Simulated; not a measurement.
# Cd2F2Se6, CAM-B3LYP: a self-consistent calculation at fixed positions

Program: an electronic-structure code (development build), plane waves with its own PAW datasets. The cell is a known structure type with other elements put in, at an estimated volume. It was generated, and needn't be a real material.

## Input

Lengths are in Å, energies in eV and positions fractional. Keys for the starting density, mixing and convergence are left out.

```yaml
crystal:
  lattice:
    - [3.16598, 5.483636, 0.0]
    - [-3.16598, 5.483636, 0.0]
    - [-3.16598, 1.827875, 6.60936]
  atoms:
    - { symbol: Cd, position: [0.3291, 0.3418, 0.9873] }
    - { symbol: Cd, position: [0.67128, 0.65744, 0.01394] }
    - { symbol: F, position: [0.0567, 0.8866, 0.17] }
    - { symbol: F, position: [0.9424, 0.1152, 0.8271] }
    - { symbol: Se, position: [0.7651, 0.1362, 0.2603] }
    - { symbol: Se, position: [0.0987, 0.5048, 0.2603] }
    - { symbol: Se, position: [0.3965, 0.8384, 0.2603] }
    - { symbol: Se, position: [0.2303, 0.8648, 0.7413] }
    - { symbol: Se, position: [0.9049, 0.489, 0.7413] }
    - { symbol: Se, position: [0.6061, 0.1636, 0.7413] }
kpoints:
  mp_grid: { grid: [2, 2, 2], shift: [0, 0, 0] }
magnetization:
  spin_polarized: false
scf:
  occupations: { method: fermi_dirac }
hamiltonian:
  pseudopotentials: { kind: paw }
  xc: cam_b3lyp
basis:
  ecutwfc: 420
```

## Result

The hybrid ran on the mesh above. Its free energy and density were then corrected to a 4×4×3 mesh, by adding the change that a BLYP run showed between the two meshes.

- Free energy: -51051.3427 eV per cell, -5105.1343 eV per atom (its zero depends on the PAW datasets)
- Valence electrons: 150
- k-points at the start of the run: 8
- Spin: not polarised

Electrons near each atom are the smooth valence density's integral over a sphere (radii in Å: Cd 1.40, F 0.96, Se 1.40). The spheres may overlap, only waves up to 11 Å⁻¹ are summed, and the values aren't ionic charges.

| Atom | Electrons |
|---|---|
| Cd 1 | 18.70 |
| Cd 2 | 18.68 |
| F 3 | 6.69 |
| F 4 | 6.70 |
| Se 5 | 14.80 |
| Se 6 | 14.80 |
| Se 7 | 14.80 |
| Se 8 | 14.82 |
| Se 9 | 14.82 |
| Se 10 | 14.82 |

Long-wave Fourier components of the smooth valence density, as its integral over the cell times exp(-iG·r), in electrons:

| h k l | d, Å | Re | Im |
|---|---|---|---|
| 0 0 1 | 6.609 | 37.1 | -0.08 |
| 1 0 0 | 5.285 | -0.72 | 0.01 |
| 0 1 1 | 5.285 | -0.71 | 0.03 |
| 1 1 0 | 5.285 | -0.72 | -0.01 |
| 1 0 -1 | 4.798 | -4.20 | -0.77 |
| 0 1 0 | 4.798 | -4.19 | -0.76 |
| 1 1 1 | 4.798 | -4.20 | 0.77 |
| 1 1 -1 | 3.677 | -15.4 | -0.71 |
| 0 1 2 | 3.677 | -15.4 | 0.71 |
| 1 0 1 | 3.677 | -15.4 | 0.71 |
| 0 0 2 | 3.305 | -45.6 | 0.34 |
| 0 1 -1 | 3.213 | -23.2 | 0.00 |
| 1 0 -2 | 3.213 | -23.2 | -0.01 |
| 1 1 2 | 3.213 | -23.2 | 0.01 |

This state isn't known to be the ground state.
